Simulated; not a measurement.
# I2Na4As, PBE0: a self-consistent calculation at fixed positions

Program: an electronic-structure code (development build), plane waves with its own PAW datasets. The cell is a known structure type with other elements put in, then strained and with its atoms displaced. It was generated, and needn't be a real material.

## Input

Lengths are in Å, energies in eV and positions fractional. Keys for the starting density, mixing and convergence are left out.

```yaml
crystal:
  lattice:
    - [-0.00777, 4.922904, 0.032349]
    - [4.828903, -0.00777, -0.029697]
    - [2.461427, 2.402166, -8.334535]
  atoms:
    - { symbol: I, position: [0.344957, 0.359764, 0.284611] }
    - { symbol: I, position: [0.653976, 0.630703, 0.708593] }
    - { symbol: Na, position: [0.158843, 0.165743, 0.69186] }
    - { symbol: Na, position: [0.844224, 0.852617, 0.304712] }
    - { symbol: Na, position: [0.491888, 0.987756, 0.997985] }
    - { symbol: Na, position: [0.984105, 0.524092, 0.997523] }
    - { symbol: As, position: [0.003051, 0.999544, 0.000608] }
kpoints:
  mp_grid: { grid: [3, 3, 1], shift: [0, 0, 0] }
magnetization:
  spin_polarized: false
scf:
  occupations: { method: cold, width: 0.056 }
hamiltonian:
  pseudopotentials: { kind: paw }
  xc: pbe0
basis:
  ecutwfc: 420
```

## Result

The hybrid ran on the mesh above. Its free energy and density were then corrected to a 4×4×2 mesh, by adding the change that a PBE run showed between the two meshes.

- Free energy: -25840.7363 eV per cell, -3691.5338 eV per atom (its zero depends on the PAW datasets)
- Valence electrons: 85
- k-points at the start of the run: 5
- Spin: not polarised

Electrons near each atom are the smooth valence density's integral over a sphere (radii in Å: I 1.40, Na 1.40, As 1.40). The spheres may overlap, only waves up to 11 Å⁻¹ are summed, and the values aren't ionic charges.

| Atom | Electrons |
|---|---|
| I 1 | 15.13 |
| I 2 | 15.13 |
| Na 3 | 8.29 |
| Na 4 | 8.31 |
| Na 5 | 8.55 |
| Na 6 | 8.59 |
| As 7 | 14.26 |

Long-wave Fourier components of the smooth valence density, as its integral over the cell times exp(-iG·r), in electrons:

| h k l | d, Å | Re | Im |
|---|---|---|---|
| 0 0 1 | 8.335 | 17.9 | -0.04 |
| 1 0 0 | 4.738 | 5.86 | 0.00 |
| 1 0 1 | 4.704 | 3.69 | -0.33 |
| 0 1 1 | 4.653 | 6.33 | 0.50 |
| 0 1 0 | 4.623 | 3.55 | 0.76 |
| 0 0 2 | 4.167 | -6.95 | -0.88 |
| 1 0 -1 | 3.709 | 19.9 | 0.03 |
| 0 1 2 | 3.667 | 19.8 | 3.64 |
| 1 0 2 | 3.661 | 18.5 | 0.88 |
| 0 1 -1 | 3.623 | 18.6 | 2.85 |
| 1 -1 0 | 3.452 | 33.8 | -1.74 |
| 1 1 1 | 3.442 | 33.7 | -0.50 |
| 1 -1 -1 | 3.210 | -15.1 | -1.35 |
| 1 1 0 | 3.182 | -13.5 | -0.50 |

This state isn't known to be the ground state.
